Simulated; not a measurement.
# Ag2Te2K2, PBE: a self-consistent calculation at fixed positions

Program: an electronic-structure code (development build), plane waves with its own PAW datasets. The cell is a known structure type with other elements put in, then strained and with its atoms displaced. It was generated, and needn't be a real material.

## Input

Lengths are in Å, energies in eV and positions fractional. Keys for the starting density, mixing and convergence are left out.

```yaml
crystal:
  lattice:
    - [4.736507, -0.013908, -0.028496]
    - [-0.013908, 4.746318, -0.034391]
    - [-0.047851, -0.057749, 7.961186]
  atoms:
    - { symbol: Ag, position: [0.961997, 0.953409, 0.028754] }
    - { symbol: Ag, position: [0.53011, 0.544928, 0.006294] }
    - { symbol: Te, position: [0.994563, 0.510038, 0.223877] }
    - { symbol: Te, position: [0.476683, 0.986432, 0.790267] }
    - { symbol: K, position: [0.96899, 0.503071, 0.670702] }
    - { symbol: K, position: [0.516177, 0.044895, 0.327096] }
kpoints:
  mp_grid: { grid: [4, 4, 3], shift: [0.5, 0.5, 0.5] }
magnetization:
  spin_polarized: false
scf:
  occupations: { method: fermi_dirac }
  lower_state_search: "off"
hamiltonian:
  pseudopotentials: { kind: paw }
  xc: pbe
basis:
  ecutwfc: 420
```

## Result

- Free energy: -32220.0162 eV per cell, -5370.0027 eV per atom (its zero depends on the PAW datasets)
- Energy extrapolated to zero smearing: -32220.0162 eV per cell
- Valence electrons: 88
- k-points at the start of the run: 24
- Spin: not polarised

Electrons near each atom are the smooth valence density's integral over a sphere (radii in Å: Ag 1.40, Te 1.40, K 1.40). The spheres may overlap, only waves up to 11 Å⁻¹ are summed, and the values aren't ionic charges.

| Atom | Electrons |
|---|---|
| Ag 1 | 18.05 |
| Ag 2 | 18.04 |
| Te 3 | 14.20 |
| Te 4 | 14.15 |
| K 5 | 7.85 |
| K 6 | 7.87 |

Long-wave Fourier components of the smooth valence density, as the integral over the cell of the density times exp(-iG·r), in electrons:

| h k l | d, Å | Re | Im |
|---|---|---|---|
| 0 0 1 | 7.960 | 33.9 | -4.20 |
| 0 1 0 | 4.746 | -0.32 | 9.19 |
| 1 0 0 | 4.736 | -0.15 | 7.35 |
| 0 1 -1 | 4.103 | 1.91 | -0.51 |
| 1 0 -1 | 4.092 | -3.74 | 19.1 |
| 0 1 1 | 4.051 | -0.01 | 19.5 |
| 1 0 1 | 4.049 | 0.89 | -8.83 |
| 0 0 2 | 3.980 | 0.55 | -4.65 |
| 1 -1 0 | 3.362 | -4.30 | -3.28 |
| 1 1 0 | 3.342 | -7.05 | -0.26 |
| 1 1 -1 | 3.103 | 17.4 | 1.87 |
| 1 -1 1 | 3.099 | 26.2 | -1.44 |
| 1 -1 -1 | 3.096 | 26.7 | 3.79 |
| 0 1 -2 | 3.072 | -2.78 | -6.08 |

This state isn't known to be the ground state.
